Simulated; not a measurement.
# KYbS2, a composed functional: a self-consistent calculation at fixed positions

Program: an electronic-structure code (development build), plane waves with its own PAW datasets. The cell matches entry 2020016 of the Crystallography Open Database, at 1.034 times its volume per atom.

## Input

Lengths are in Å, energies in eV and positions fractional. Keys for the starting density, mixing and convergence are left out.

```yaml
crystal:
  lattice:
    - [2.00298191, 1.15642564, 7.35159839]
    - [-2.00298191, 1.15642564, 7.35159839]
    - [0.0, -2.31284117, 7.35159839]
  atoms:
    - { symbol: K, position: [0.0, 0.0, 0.0] }
    - { symbol: Yb, position: [0.5, 0.5, 0.5], spin: 1.0 }
    - { symbol: S, position: [0.23346, 0.23346, 0.23346] }
    - { symbol: S, position: [0.76654, 0.76654, 0.76654] }
kpoints:
  mp_grid: { grid: [5, 5, 5], shift: [0, 0, 0] }
magnetization:
  spin_polarized: true
scf:
  occupations: { method: methfessel_paxton, width: 0.1247 }
hamiltonian:
  pseudopotentials: { kind: paw }
  xc:
    exchange: pbe
    correlation: pbe
    exx: { coeff: 0.256, omega: 0.209 }
basis:
  ecutwfc: 420
```

## Result

- Free energy: -17145.0801 eV per cell, -4286.2700 eV per atom (its zero depends on the PAW datasets)
- Energy extrapolated to zero smearing: -17145.0801 eV per cell
- Valence electrons: 45
- k-points at the start of the run: 19
- Spin: collinear
- Total spin moment of the cell: about 1.0 μB

Electrons near each atom are the smooth valence density's integral over a sphere (radii in Å: K 1.40, Yb 1.40, S 1.32). The spheres may overlap, only waves up to 11 Å⁻¹ are summed, and the values aren't ionic charges. The spin moments are the program's own, from other spheres that don't overlap.

| Atom | Electrons | Spin moment, μB |
|---|---|---|
| K 1 | 7.86 | 0.00 |
| Yb 2 | 21.77 | 0.98 |
| S 3 | 5.42 | 0.01 |
| S 4 | 5.42 | 0.01 |

Long-wave Fourier components of the smooth valence density, as its integral over the cell times exp(-iG·r), in electrons:

| h k l | d, Å | Re | Im |
|---|---|---|---|
| 1 1 1 | 7.352 | -17.4 | 0.00 |
| 2 2 2 | 3.676 | 18.0 | 0.00 |
| 0 0 1 | 3.427 | -11.0 | 0.00 |
| 0 1 0 | 3.427 | -11.0 | 0.00 |
| 1 0 0 | 3.427 | -11.0 | 0.00 |
| 1 1 0 | 3.309 | 16.4 | 0.00 |
| 0 1 1 | 3.309 | 16.4 | 0.00 |
| 1 0 1 | 3.309 | 16.4 | 0.00 |
| 1 1 2 | 2.936 | 25.7 | 0.00 |
| 1 2 1 | 2.936 | 25.7 | 0.00 |
| 2 1 1 | 2.936 | 25.7 | 0.00 |
| 2 2 1 | 2.727 | -8.44 | 0.00 |
| 1 2 2 | 2.727 | -8.44 | 0.00 |
| 2 1 2 | 2.727 | -8.44 | 0.00 |

This state isn't known to be the ground state.
